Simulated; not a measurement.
# PbF6Rb2, PBE: a self-consistent calculation at fixed positions

Program: an electronic-structure code (development build), plane waves with its own PAW datasets. The cell is a known structure type with other elements put in, at an estimated volume. It was generated, and needn't be a real material.

## Input

Lengths are in Å, energies in eV and positions fractional. Keys for the starting density, mixing and convergence are left out.

```yaml
crystal:
  lattice:
    - [3.12015, 5.404255, 0.0]
    - [-3.12015, 5.404255, 0.0]
    - [0.0, 0.0, 4.912703]
  atoms:
    - { symbol: Pb, position: [0.0, 0.0, 0.0] }
    - { symbol: F, position: [0.3151, 0.8425, 0.2231] }
    - { symbol: F, position: [0.8424, 0.3151, 0.2231] }
    - { symbol: F, position: [0.8425, 0.8424, 0.2231] }
    - { symbol: F, position: [0.1576, 0.1575, 0.7769] }
    - { symbol: F, position: [0.1575, 0.6849, 0.7769] }
    - { symbol: F, position: [0.6849, 0.1576, 0.7769] }
    - { symbol: Rb, position: [0.3333, 0.3334, 0.2971] }
    - { symbol: Rb, position: [0.6667, 0.6666, 0.7029] }
kpoints:
  mp_grid: { grid: [4, 4, 4], shift: [0.0, 0.0, 0.0] }
magnetization:
  spin_polarized: false
scf:
  occupations: { method: cold, width: 0.0287 }
  lower_state_search: "off"
hamiltonian:
  pseudopotentials: { kind: paw }
  xc: pbe
basis:
  ecutwfc: 420
```

## Result

- Free energy: -23295.9702 eV per cell, -2588.4411 eV per atom (its zero depends on the PAW datasets)
- Energy extrapolated to zero smearing: -23295.9702 eV per cell
- Valence electrons: 74
- k-points at the start of the run: 24
- Spin: not polarised

Electrons near each atom are the smooth valence density's integral over a sphere (radii in Å: Pb 1.40, F 0.96, Rb 1.40). The spheres may overlap, only waves up to 11 Å⁻¹ are summed, and the values aren't ionic charges.

| Atom | Electrons |
|---|---|
| Pb 1 | 12.53 |
| F 2 | 6.71 |
| F 3 | 6.71 |
| F 4 | 6.71 |
| F 5 | 6.71 |
| F 6 | 6.71 |
| F 7 | 6.71 |
| Rb 8 | 7.44 |
| Rb 9 | 7.44 |

Long-wave Fourier components of the smooth valence density, as its integral over the cell times exp(-iG·r), in electrons:

| h k l | d, Å | Re | Im |
|---|---|---|---|
| 0 1 0 | 5.404 | 13.4 | 0.00 |
| 1 0 0 | 5.404 | 13.4 | 0.00 |
| 1 1 0 | 5.404 | 13.4 | 0.00 |
| 0 0 1 | 4.913 | 13.2 | 0.00 |
| 0 1 1 | 3.635 | 11.9 | 0.00 |
| 0 1 -1 | 3.635 | 11.2 | 0.00 |
| 1 0 1 | 3.635 | 11.9 | 0.00 |
| 1 0 -1 | 3.635 | 11.2 | 0.00 |
| 1 1 1 | 3.635 | 11.2 | 0.00 |
| 1 1 -1 | 3.635 | 11.9 | 0.00 |
| 1 2 0 | 3.120 | 5.49 | -0.01 |
| 1 -1 0 | 3.120 | 5.49 | -0.01 |
| 2 1 0 | 3.120 | 5.49 | 0.01 |
| 0 2 0 | 2.702 | -12.3 | 0.00 |

This state isn't known to be the ground state.
